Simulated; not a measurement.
# Au5Sb, revPBE: a self-consistent calculation at fixed positions

Program: an electronic-structure code (development build), plane waves with its own PAW datasets. The cell is a known structure type with other elements put in, at an estimated volume. It was generated, and needn't be a real material.

## Input

Lengths are in Å, energies in eV and positions fractional. Keys for the starting density, mixing and convergence are left out.

```yaml
crystal:
  lattice:
    - [2.815779, 4.877068, 0.0]
    - [-2.815779, 4.877068, 0.0]
    - [0.0, 0.0, 4.495349]
  atoms:
    - { symbol: Au, position: [0.3333, 0.3334, 0.0] }
    - { symbol: Au, position: [0.6666, 0.6667, 0.0] }
    - { symbol: Sb, position: [0.0, 0.0, 0.0] }
    - { symbol: Au, position: [0.5, 0.5, 0.5] }
    - { symbol: Au, position: [0.5, 0.0, 0.5] }
    - { symbol: Au, position: [0.0, 0.5, 0.5] }
kpoints:
  mp_grid: { grid: [4, 4, 4], shift: [0.0, 0.0, 0.0] }
magnetization:
  spin_polarized: false
scf:
  occupations: { method: fermi_dirac }
  lower_state_search: "off"
hamiltonian:
  pseudopotentials: { kind: paw }
  xc: revpbe
basis:
  ecutwfc: 420
```

## Result

- Free energy: -72286.8085 eV per cell, -12047.8014 eV per atom (its zero depends on the PAW datasets)
- Energy extrapolated to zero smearing: -72286.7638 eV per cell
- Valence electrons: 110
- k-points at the start of the run: 21
- Spin: not polarised

Electrons near each atom are the smooth valence density's integral over a sphere (radii in Å: Au 1.40, Sb 1.40). The spheres may overlap, only waves up to 11 Å⁻¹ are summed, and the values aren't ionic charges.

| Atom | Electrons |
|---|---|
| Au 1 | 17.86 |
| Au 2 | 17.86 |
| Sb 3 | 12.74 |
| Au 4 | 17.89 |
| Au 5 | 17.89 |
| Au 6 | 17.89 |

Long-wave Fourier components of the smooth valence density, as its integral over the cell times exp(-iG·r), in electrons:

| h k l | d, Å | Re | Im |
|---|---|---|---|
| 0 1 0 | 4.877 | -19.4 | 0.00 |
| 1 0 0 | 4.877 | -19.4 | 0.00 |
| 1 1 0 | 4.877 | -19.4 | 0.00 |
| 0 0 1 | 4.495 | -3.79 | 0.00 |
| 0 1 1 | 3.305 | 9.43 | 0.00 |
| 0 1 -1 | 3.305 | 9.43 | 0.00 |
| 1 0 1 | 3.305 | 9.43 | 0.00 |
| 1 0 -1 | 3.305 | 9.43 | 0.00 |
| 1 1 1 | 3.305 | 9.44 | 0.00 |
| 1 1 -1 | 3.305 | 9.44 | 0.00 |
| 1 -1 0 | 2.816 | 19.3 | 0.01 |
| 1 2 0 | 2.816 | 19.3 | -0.01 |
| 2 1 0 | 2.816 | 19.3 | 0.01 |
| 0 2 0 | 2.438 | 26.1 | 0.01 |

This state isn't known to be the ground state.
